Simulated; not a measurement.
# Se6Ru2, PBE: a self-consistent calculation at fixed positions

Program: an electronic-structure code (development build), plane waves with its own PAW datasets. The cell is a known structure type with other elements put in, then strained and with its atoms displaced. It was generated, and needn't be a real material.

## Input

Lengths are in Å, energies in eV and positions fractional. Keys for the starting density, mixing and convergence are left out.

```yaml
crystal:
  lattice:
    - [3.121094, 5.334901, 0.050501]
    - [-2.950995, 5.236695, 0.008725]
    - [0.037699, 0.030857, 5.468978]
  atoms:
    - { symbol: Se, position: [0.297257, 0.682318, 0.264347] }
    - { symbol: Se, position: [0.339091, 0.990711, 0.757987] }
    - { symbol: Se, position: [0.020864, 0.307904, 0.260911] }
    - { symbol: Se, position: [0.690767, 0.311812, 0.741257] }
    - { symbol: Se, position: [0.716057, 0.003323, 0.242381] }
    - { symbol: Se, position: [0.990179, 0.703274, 0.755691] }
    - { symbol: Ru, position: [0.000882, 0.971382, 0.992278], spin: 2, spin_axis: [0.91682, -0.33728, 0.21375] }
    - { symbol: Ru, position: [0.979959, 0.005017, 0.496914], spin: 2, spin_axis: [0.99071, 0.03613, -0.13107] }
kpoints:
  mp_grid: { grid: [4, 4, 4], shift: [0.0, 0.5, 0.5] }
magnetization:
  noncollinear: true
  spin_orbit: false
scf:
  occupations: { method: fermi_dirac }
hamiltonian:
  pseudopotentials: { kind: paw }
  xc: pbe
basis:
  ecutwfc: 420
```

## Result

- Free energy: -44568.3761 eV per cell, -5571.0470 eV per atom (its zero depends on the PAW datasets)
- Energy extrapolated to zero smearing: -44568.2445 eV per cell
- Valence electrons: 128
- k-points at the start of the run: 32
- Spin: spinor wavefunctions, with every site's spin moment under 0.01 μB

Electrons near each atom are the smooth valence density's integral over a sphere (radii in Å: Se 1.40, Ru 1.40). The spheres may overlap, only waves up to 11 Å⁻¹ are summed, and the values aren't ionic charges.

| Atom | Electrons |
|---|---|
| Se 1 | 15.15 |
| Se 2 | 14.85 |
| Se 3 | 14.99 |
| Se 4 | 15.18 |
| Se 5 | 15.59 |
| Se 6 | 15.52 |
| Ru 7 | 16.17 |
| Ru 8 | 16.13 |

Long-wave Fourier components of the smooth valence density, as its integral over the cell times exp(-iG·r), in electrons:

| h k l | d, Å | Re | Im |
|---|---|---|---|
| 0 0 1 | 5.468 | -1.13 | 0.45 |
| 1 0 0 | 5.338 | 34.9 | 2.09 |
| 1 1 0 | 5.284 | 33.3 | 7.32 |
| 0 1 0 | 5.191 | 34.1 | 2.56 |
| 1 0 1 | 3.853 | -3.31 | -5.34 |
| 1 1 1 | 3.821 | 0.14 | 0.43 |
| 1 0 -1 | 3.787 | 2.87 | 3.50 |
| 1 1 -1 | 3.779 | -4.25 | 3.51 |
| 0 1 -1 | 3.777 | 3.63 | 1.73 |
| 0 1 1 | 3.753 | 0.12 | 4.80 |
| 2 1 0 | 3.090 | -12.7 | 9.90 |
| 1 -1 0 | 3.035 | -10.7 | 1.15 |
| 1 2 0 | 3.005 | -13.5 | 5.95 |
| 0 0 2 | 2.734 | -43.1 | 4.10 |

This state isn't known to be the ground state.
